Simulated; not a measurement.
# Pt5Hf4, PBE: a self-consistent calculation at fixed positions

Program: an electronic-structure code (development build), plane waves with its own PAW datasets. The system is an isolated atom, molecule or cluster in a periodic box.

## Input

Lengths are in Å, energies in eV and positions fractional. Keys for the starting density, mixing and convergence are left out.

```yaml
crystal:
  lattice:
    - [10.94199, 0.0, 0.0]
    - [0.0, 12.695209, 0.0]
    - [0.0, 0.0, 12.024479]
  atoms:
    - { symbol: Pt, position: [0.506080436, 0.496903575, 0.498581421] }
    - { symbol: Hf, position: [0.659874258, 0.535868216, 0.335819565] }
    - { symbol: Hf, position: [0.436510917, 0.715452433, 0.509969671] }
    - { symbol: Pt, position: [0.517005793, 0.611812432, 0.699580263] }
    - { symbol: Hf, position: [0.586151198, 0.284547567, 0.478142991] }
    - { symbol: Pt, position: [0.330140218, 0.332863498, 0.46755004] }
    - { symbol: Pt, position: [0.5011201, 0.383652349, 0.300419737] }
    - { symbol: Pt, position: [0.669859782, 0.663745024, 0.51985568] }
    - { symbol: Hf, position: [0.343492606, 0.445479891, 0.680415411] }
kpoints:
  mp_grid: { grid: [1, 1, 1], shift: [0.0, 0.0, 0.0] }
magnetization:
  spin_polarized: false
scf:
  occupations: { method: gaussian, width: 0.0612 }
  lower_state_search: "off"
hamiltonian:
  pseudopotentials: { kind: paw }
  xc: pbe
basis:
  ecutwfc: 420
```

## Result

- Free energy: -125485.0600 eV per cell, -13942.7844 eV per atom (its zero depends on the PAW datasets)
- Energy extrapolated to zero smearing: -125485.0600 eV per cell
- Valence electrons: 194
- k-points at the start of the run: 1
- Spin: not polarised

Electrons near each atom are the smooth valence density's integral over a sphere (radii in Å: Pt 1.40, Hf 1.40). The spheres may overlap, only waves up to 11 Å⁻¹ are summed, and the values aren't ionic charges.

| Atom | Electrons |
|---|---|
| Pt 1 | 16.98 |
| Hf 2 | 23.77 |
| Hf 3 | 23.67 |
| Pt 4 | 16.78 |
| Hf 5 | 23.66 |
| Pt 6 | 16.74 |
| Pt 7 | 16.89 |
| Pt 8 | 16.86 |
| Hf 9 | 23.55 |

Long-wave Fourier components of the smooth valence density, as its integral over the cell times exp(-iG·r), in electrons:

| h k l | d, Å | Re | Im |
|---|---|---|---|
| 0 1 0 | 12.695 | -121 | -3.75 |
| 0 0 1 | 12.024 | -136 | -2.18 |
| 1 0 0 | 10.942 | -140 | 6.10 |
| 0 1 1 | 8.730 | 55.6 | 1.39 |
| 0 1 -1 | 8.730 | 93.1 | 0.48 |
| 1 1 0 | 8.288 | 68.5 | -3.03 |
| 1 -1 0 | 8.288 | 102 | -4.91 |
| 1 0 1 | 8.093 | 130 | -5.02 |
| 1 0 -1 | 8.093 | 66.5 | -7.65 |
| 1 1 1 | 6.824 | -52.8 | 1.60 |
| 1 1 -1 | 6.824 | -33.0 | 8.24 |
| 1 -1 1 | 6.824 | -112 | 6.78 |
| 1 -1 -1 | 6.824 | -11.4 | 0.02 |
| 0 2 0 | 6.348 | 1.68 | 5.01 |

This state isn't known to be the ground state.
